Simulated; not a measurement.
# Rb2O5C6, r2SCAN: a self-consistent calculation at fixed positions

Program: an electronic-structure code (development build), plane waves with its own PAW datasets. The cell is a crystal's, with a point defect. It was generated, and needn't be a real material.

## Input

Lengths are in Å, energies in eV and positions fractional. Keys for the starting density, mixing and convergence are left out.

```yaml
crystal:
  lattice:
    - [6.236014, 4.022455, -0.103797]
    - [6.334151, -4.169554, -0.014603]
    - [0.490837, 0.034531, -3.651073]
  atoms:
    - { symbol: Rb, position: [0.664881, 0.657069, 0.898497] }
    - { symbol: Rb, position: [0.332944, 0.336629, 0.065175] }
    - { symbol: O, position: [0.330175, 0.669405, 0.52766] }
    - { symbol: O, position: [0.6711, 0.320148, 0.524499] }
    - { symbol: O, position: [0.322987, 0.019443, 0.740024] }
    - { symbol: O, position: [0.007026, 0.65632, 0.254781] }
    - { symbol: O, position: [0.991861, 0.318827, 0.733558] }
    - { symbol: C, position: [0.176288, 0.818377, 0.485208] }
    - { symbol: C, position: [0.820777, 0.169245, 0.488948] }
    - { symbol: C, position: [0.178934, 0.01071, 0.62226] }
    - { symbol: C, position: [0.997798, 0.80725, 0.382738] }
    - { symbol: C, position: [0.808501, 0.008307, 0.381271] }
    - { symbol: C, position: [0.999958, 0.174678, 0.664827] }
kpoints:
  mp_grid: { grid: [3, 3, 5], shift: [0.5, 0.0, 0.5] }
magnetization:
  spin_polarized: false
scf:
  occupations: { method: fermi_dirac, width: 0.0298 }
  lower_state_search: "off"
hamiltonian:
  pseudopotentials: { kind: paw }
  xc: r2scan
basis:
  ecutwfc: 500
```

## Result

- Free energy: -10903.5629 eV per cell, -838.7356 eV per atom (its zero depends on the PAW datasets)
- Energy extrapolated to zero smearing: -10903.5566 eV per cell
- Valence electrons: 72
- k-points at the start of the run: 23
- Spin: not polarised

Electrons near each atom are the smooth valence density's integral over a sphere (radii in Å: Rb 1.40, O 0.95, C 1.06). The spheres may overlap, only waves up to 11 Å⁻¹ are summed, and the values aren't ionic charges.

| Atom | Electrons |
|---|---|
| Rb 1 | 7.47 |
| Rb 2 | 7.47 |
| O 3 | 5.93 |
| O 4 | 5.98 |
| O 5 | 5.96 |
| O 6 | 5.93 |
| O 7 | 6.17 |
| C 8 | 4.98 |
| C 9 | 5.28 |
| C 10 | 5.17 |
| C 11 | 4.95 |
| C 12 | 4.13 |
| C 13 | 5.75 |

Long-wave Fourier components of the smooth valence density, as its integral over the cell times exp(-iG·r), in electrons:

| h k l | d, Å | Re | Im |
|---|---|---|---|
| 0 1 0 | 6.925 | 0.00 | -1.61 |
| 1 0 0 | 6.758 | 8.64 | -4.67 |
| 1 1 0 | 6.220 | 8.70 | -4.26 |
| 1 -1 0 | 4.094 | -0.32 | -3.93 |
| 1 2 0 | 3.739 | -1.48 | -4.64 |
| 2 1 0 | 3.660 | -0.58 | 4.40 |
| 0 0 1 | 3.646 | -14.3 | 7.53 |
| 0 2 0 | 3.462 | -10.9 | -3.69 |
| 2 0 0 | 3.379 | -4.78 | 3.53 |
| 1 1 1 | 3.362 | 3.01 | -0.93 |
| 1 0 1 | 3.345 | -3.74 | -3.51 |
| 0 1 1 | 3.310 | 1.11 | 3.71 |
| 0 1 -1 | 3.148 | -14.8 | -4.42 |
| 2 2 0 | 3.110 | -4.89 | 3.67 |

This state isn't known to be the ground state.
